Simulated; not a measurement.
# Ru2Lu2, PBE: a self-consistent calculation at fixed positions

Program: an electronic-structure code (development build), plane waves with its own PAW datasets. The cell is disordered. It was generated, and needn't be a real material.

## Input

Lengths are in Å, energies in eV and positions fractional. Keys for the starting density, mixing and convergence are left out.

```yaml
crystal:
  lattice:
    - [4.738681, -0.701822, -0.02742]
    - [0.334068, 3.746616, -0.240224]
    - [-0.053133, -0.324993, 4.578554]
  atoms:
    - { symbol: Ru, position: [0.375106, 0.098715, 0.194035] }
    - { symbol: Ru, position: [0.830817, 0.683483, 0.153231] }
    - { symbol: Lu, position: [0.757888, 0.18552, 0.654907] }
    - { symbol: Lu, position: [0.23988, 0.714803, 0.650461] }
kpoints:
  mp_grid: { grid: [4, 5, 4], shift: [0.0, 0.5, 0.5] }
magnetization:
  spin_polarized: false
scf:
  occupations: { method: fermi_dirac }
  lower_state_search: "off"
hamiltonian:
  pseudopotentials: { kind: paw }
  xc: pbe
basis:
  ecutwfc: 420
```

## Result

- Free energy: -41221.3484 eV per cell, -10305.3371 eV per atom (its zero depends on the PAW datasets)
- Energy extrapolated to zero smearing: -41221.2728 eV per cell
- Valence electrons: 82
- k-points at the start of the run: 40
- Spin: not polarised

Electrons near each atom are the smooth valence density's integral over a sphere (radii in Å: Ru 1.40, Lu 1.40). The spheres may overlap, only waves up to 11 Å⁻¹ are summed, and the values aren't ionic charges.

| Atom | Electrons |
|---|---|
| Ru 1 | 15.02 |
| Ru 2 | 14.97 |
| Lu 3 | 23.11 |
| Lu 4 | 23.09 |

Long-wave Fourier components of the smooth valence density, as the integral over the cell of the density times exp(-iG·r), in electrons:

| h k l | d, Å | Re | Im |
|---|---|---|---|
| 1 0 0 | 4.782 | -0.49 | 2.20 |
| 0 0 1 | 4.548 | -12.1 | 11.5 |
| 0 1 0 | 3.728 | 8.04 | 4.92 |
| 1 0 -1 | 3.320 | -1.04 | -1.39 |
| 1 0 1 | 3.272 | -0.55 | 7.52 |
| 0 1 -1 | 3.096 | -2.68 | 3.98 |
| 1 -1 0 | 3.028 | -28.4 | -7.13 |
| 1 1 0 | 2.860 | 13.4 | 9.84 |
| 0 1 1 | 2.709 | 0.15 | 0.52 |
| 1 -1 1 | 2.647 | -1.55 | -39.5 |
| 1 1 -1 | 2.554 | -15.6 | -43.8 |
| 1 -1 -1 | 2.411 | 37.4 | 14.4 |
| 2 0 0 | 2.391 | -33.2 | 13.6 |
| 1 1 1 | 2.306 | -29.9 | 29.4 |

This state isn't known to be the ground state.
